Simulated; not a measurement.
# PtNb, r2SCAN: a self-consistent calculation at fixed positions

Program: an electronic-structure code (development build), plane waves with its own PAW datasets. The cell is a known structure type with other elements put in, at an estimated volume. It was generated, and needn't be a real material.

## Input

Lengths are in Å, energies in eV and positions fractional. Keys for the starting density, mixing and convergence are left out.

```yaml
crystal:
  lattice:
    - [3.22623466, 0.0, 0.0]
    - [0.0, 3.22623466, 0.0]
    - [0.0, 0.0, 3.22623466]
  atoms:
    - { symbol: Pt, position: [0.5, 0.5, 0.5] }
    - { symbol: Nb, position: [0.0, 0.0, 0.0] }
kpoints:
  mp_grid: { grid: [6, 6, 6], shift: [0.0, 0.0, 0.0] }
magnetization:
  spin_polarized: false
scf:
  occupations: { method: cold, width: 0.0959 }
  lower_state_search: "off"
hamiltonian:
  pseudopotentials: { kind: paw }
  xc: r2scan
basis:
  ecutwfc: 500
```

## Result

- Free energy: -17101.0531 eV per cell, -8550.5266 eV per atom (its zero depends on the PAW datasets)
- Energy extrapolated to zero smearing: -17101.0532 eV per cell
- Valence electrons: 31
- k-points at the start of the run: 20
- Spin: not polarised

Electrons near each atom are the smooth valence density's integral over a sphere (radii in Å: Pt 1.40, Nb 1.40). The spheres may overlap, only waves up to 11 Å⁻¹ are summed, and the values aren't ionic charges.

| Atom | Electrons |
|---|---|
| Pt 1 | 17.20 |
| Nb 2 | 11.31 |

Long-wave Fourier components of the smooth valence density, as the integral over the cell of the density times exp(-iG·r), in electrons:

| h k l | d, Å | Re | Im |
|---|---|---|---|
| 0 0 1 | 3.226 | -4.33 | 0.00 |
| 0 1 0 | 3.226 | -4.33 | 0.00 |
| 1 0 0 | 3.226 | -4.33 | 0.00 |
| 0 1 1 | 2.281 | 12.5 | 0.00 |
| 0 1 -1 | 2.281 | 12.5 | 0.00 |
| 1 0 1 | 2.281 | 12.5 | 0.00 |
| 1 0 -1 | 2.281 | 12.5 | 0.00 |
| 1 1 0 | 2.281 | 12.5 | 0.00 |
| 1 -1 0 | 2.281 | 12.5 | 0.00 |
| 1 1 1 | 1.863 | -2.30 | 0.00 |
| 1 1 -1 | 1.863 | -2.30 | 0.00 |
| 1 -1 1 | 1.863 | -2.30 | 0.00 |
| 1 -1 -1 | 1.863 | -2.30 | 0.00 |
| 0 0 2 | 1.613 | 6.31 | 0.00 |

This state isn't known to be the ground state.
